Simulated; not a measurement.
# FPbCa3, PBE0: a self-consistent calculation at fixed positions

Program: an electronic-structure code (development build), plane waves with its own PAW datasets. The cell is a known structure type with other elements put in, then strained and with its atoms displaced. It was generated, and needn't be a real material.

## Input

Lengths are in Å, energies in eV and positions fractional. Keys for the starting density, mixing and convergence are left out.

```yaml
crystal:
  lattice:
    - [5.102792, 0.008465, 0.036595]
    - [0.008465, 5.024477, 0.02228]
    - [0.036595, 0.02228, 5.045522]
  atoms:
    - { symbol: F, position: [0.492309, 0.499383, 0.4971] }
    - { symbol: Pb, position: [0.99397, 0.99914, 0.011187] }
    - { symbol: Ca, position: [0.984438, 0.506633, 0.489924] }
    - { symbol: Ca, position: [0.485763, 0.981947, 0.52256] }
    - { symbol: Ca, position: [0.480985, 0.514703, 0.010744] }
kpoints:
  mp_grid: { grid: [2, 2, 2], shift: [0, 0, 0] }
magnetization:
  spin_polarized: false
scf:
  occupations: { method: cold, width: 0.2815 }
hamiltonian:
  pseudopotentials: { kind: paw }
  xc: pbe0
basis:
  ecutwfc: 420
```

## Result

The hybrid ran on the mesh above. Its free energy and density were then corrected to a 4×4×4 mesh, by adding the change that a PBE run showed between the two meshes.

- Free energy: -18172.4251 eV per cell, -3634.4850 eV per atom (its zero depends on the PAW datasets)
- Valence electrons: 51
- k-points at the start of the run: 8
- Spin: not polarised

Electrons near each atom are the smooth valence density's integral over a sphere (radii in Å: F 0.96, Pb 1.40, Ca 1.40). The spheres may overlap, only waves up to 11 Å⁻¹ are summed, and the values aren't ionic charges.

| Atom | Electrons |
|---|---|
| F 1 | 6.74 |
| Pb 2 | 12.08 |
| Ca 3 | 8.40 |
| Ca 4 | 8.41 |
| Ca 5 | 8.40 |

Long-wave Fourier components of the smooth valence density, as its integral over the cell times exp(-iG·r), in electrons:

| h k l | d, Å | Re | Im |
|---|---|---|---|
| 1 0 0 | 5.102 | -2.79 | -0.73 |
| 0 0 1 | 5.045 | -2.82 | -0.83 |
| 0 1 0 | 5.024 | -2.84 | 1.96 |
| 1 0 1 | 3.614 | 8.40 | -1.58 |
| 1 1 0 | 3.586 | 8.43 | -0.79 |
| 0 1 1 | 3.576 | 8.31 | 0.90 |
| 1 -1 0 | 3.574 | 8.28 | 1.16 |
| 1 0 -1 | 3.562 | 8.23 | 1.17 |
| 0 1 -1 | 3.544 | 8.48 | -1.54 |
| 1 1 1 | 2.946 | 18.3 | 0.20 |
| 1 -1 1 | 2.922 | 17.8 | 0.38 |
| 1 -1 -1 | 2.911 | 17.7 | 3.15 |
| 1 1 -1 | 2.900 | 17.5 | 2.94 |
| 2 0 0 | 2.551 | 25.3 | 3.87 |

This state isn't known to be the ground state.
